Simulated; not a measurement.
# Sr3As3Na3, PBE: a self-consistent calculation at fixed positions

Program: an electronic-structure code (development build), plane waves with its own PAW datasets. The cell matches entry 8104016 of the Crystallography Open Database, at 0.983 times its volume per atom.

## Input

Lengths are in Å, energies in eV and positions fractional. Keys for the starting density, mixing and convergence are left out.

```yaml
crystal:
  lattice:
    - [3.892779, 6.742488, 0.0]
    - [-3.892779, 6.742488, 0.0]
    - [0.0, 0.0, 4.559559]
  atoms:
    - { symbol: Sr, position: [0.58365, 0.41635, 0.5] }
    - { symbol: Sr, position: [0.41635, 0.0, 0.5] }
    - { symbol: Sr, position: [0.0, 0.58365, 0.5] }
    - { symbol: As, position: [0.0, 0.0, 0.5] }
    - { symbol: As, position: [0.33333, 0.33334, 0.0] }
    - { symbol: As, position: [0.66667, 0.66666, 0.0] }
    - { symbol: Na, position: [0.24098, 0.75902, 0.0] }
    - { symbol: Na, position: [0.75902, 0.0, 0.0] }
    - { symbol: Na, position: [0.0, 0.24098, 0.0] }
kpoints:
  mp_grid: { grid: [3, 3, 4], shift: [0.0, 0.0, 0.5] }
magnetization:
  spin_polarized: false
scf:
  occupations: { method: fermi_dirac }
  lower_state_search: "off"
hamiltonian:
  pseudopotentials: { kind: paw }
  xc: pbe
basis:
  ecutwfc: 420
```

## Result

- Free energy: -29668.2170 eV per cell, -3296.4686 eV per atom (its zero depends on the PAW datasets)
- Energy extrapolated to zero smearing: -29668.2169 eV per cell
- Valence electrons: 102
- k-points at the start of the run: 6
- Spin: not polarised

Electrons near each atom are the smooth valence density's integral over a sphere (radii in Å: Sr 1.40, As 1.40, Na 1.40). The spheres may overlap, only waves up to 11 Å⁻¹ are summed, and the values aren't ionic charges.

| Atom | Electrons |
|---|---|
| Sr 1 | 8.03 |
| Sr 2 | 8.03 |
| Sr 3 | 8.03 |
| As 4 | 14.05 |
| As 5 | 14.06 |
| As 6 | 14.06 |
| Na 7 | 8.38 |
| Na 8 | 8.38 |
| Na 9 | 8.38 |

Long-wave Fourier components of the smooth valence density, as its integral over the cell times exp(-iG·r), in electrons:

| h k l | d, Å | Re | Im |
|---|---|---|---|
| 0 1 0 | 6.742 | 3.20 | 0.00 |
| 1 1 0 | 6.742 | 3.20 | 0.00 |
| 1 0 0 | 6.742 | 3.20 | 0.00 |
| 0 0 1 | 4.560 | 15.4 | 0.00 |
| 1 2 0 | 3.893 | 21.7 | 2.53 |
| 1 -1 0 | 3.893 | 21.7 | 2.53 |
| 2 1 0 | 3.893 | 21.7 | -2.53 |
| 0 1 1 | 3.777 | -10.9 | 0.00 |
| 0 1 -1 | 3.777 | -10.9 | 0.00 |
| 1 1 1 | 3.777 | -10.9 | 0.00 |
| 1 1 -1 | 3.777 | -10.9 | 0.00 |
| 1 0 1 | 3.777 | -10.9 | 0.00 |
| 1 0 -1 | 3.777 | -10.9 | 0.00 |
| 0 2 0 | 3.371 | 3.60 | 0.00 |

This state isn't known to be the ground state.
